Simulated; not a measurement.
# TlNb3, a composed functional: a self-consistent calculation at fixed positions

Program: an electronic-structure code (development build), plane waves with its own PAW datasets. The cell is a known structure type with other elements put in, then strained and with its atoms displaced. It was generated, and needn't be a real material.

## Input

Lengths are in Å, energies in eV and positions fractional. Keys for the starting density, mixing and convergence are left out.

```yaml
crystal:
  lattice:
    - [4.367388, -0.023054, 0.087425]
    - [-0.023054, 4.187191, -0.012947]
    - [0.087425, -0.012947, 4.223265]
  atoms:
    - { symbol: Tl, position: [0.07242, 0.992096, 0.918588] }
    - { symbol: Nb, position: [0.004335, 0.49821, 0.489781] }
    - { symbol: Nb, position: [0.480992, 0.951318, 0.517871] }
    - { symbol: Nb, position: [0.465491, 0.486507, 0.006001] }
kpoints:
  mp_grid: { grid: [4, 4, 4], shift: [0.0, 0.5, 0.5] }
magnetization:
  spin_polarized: false
scf:
  occupations: { method: fermi_dirac }
  lower_state_search: "off"
hamiltonian:
  pseudopotentials: { kind: paw }
  xc: { exchange: { slater: 0.52, rpw86: 0.48 }, correlation: lyp }
basis:
  ecutwfc: 420
```

## Result

- Free energy: -24727.5109 eV per cell, -6181.8777 eV per atom (its zero depends on the PAW datasets)
- Energy extrapolated to zero smearing: -24727.4337 eV per cell
- Valence electrons: 52
- k-points at the start of the run: 32
- Spin: not polarised

Electrons near each atom are the smooth valence density's integral over a sphere (radii in Å: Tl 1.40, Nb 1.40). The spheres may overlap, only waves up to 11 Å⁻¹ are summed, and the values aren't ionic charges.

| Atom | Electrons |
|---|---|
| Tl 1 | 11.85 |
| Nb 2 | 11.41 |
| Nb 3 | 11.56 |
| Nb 4 | 11.45 |

Long-wave Fourier components of the smooth valence density, as its integral over the cell times exp(-iG·r), in electrons:

| h k l | d, Å | Re | Im |
|---|---|---|---|
| 1 0 0 | 4.364 | -0.67 | -7.59 |
| 0 0 1 | 4.221 | -1.11 | 4.63 |
| 0 1 0 | 4.187 | -0.40 | 2.37 |
| 1 0 1 | 3.098 | 0.27 | -1.05 |
| 1 -1 0 | 3.038 | -0.66 | -0.87 |
| 1 1 0 | 3.006 | -0.12 | -3.39 |
| 0 1 -1 | 2.981 | 0.05 | -7.02 |
| 1 0 -1 | 2.974 | -2.73 | -5.11 |
| 0 1 1 | 2.964 | -0.80 | 2.51 |
| 1 -1 1 | 2.504 | 21.4 | -0.88 |
| 1 1 1 | 2.476 | 20.8 | 3.84 |
| 1 -1 -1 | 2.428 | 18.0 | -4.42 |
| 1 1 -1 | 2.421 | 17.4 | -0.20 |
| 2 0 0 | 2.182 | 15.1 | -0.82 |

This state isn't known to be the ground state.
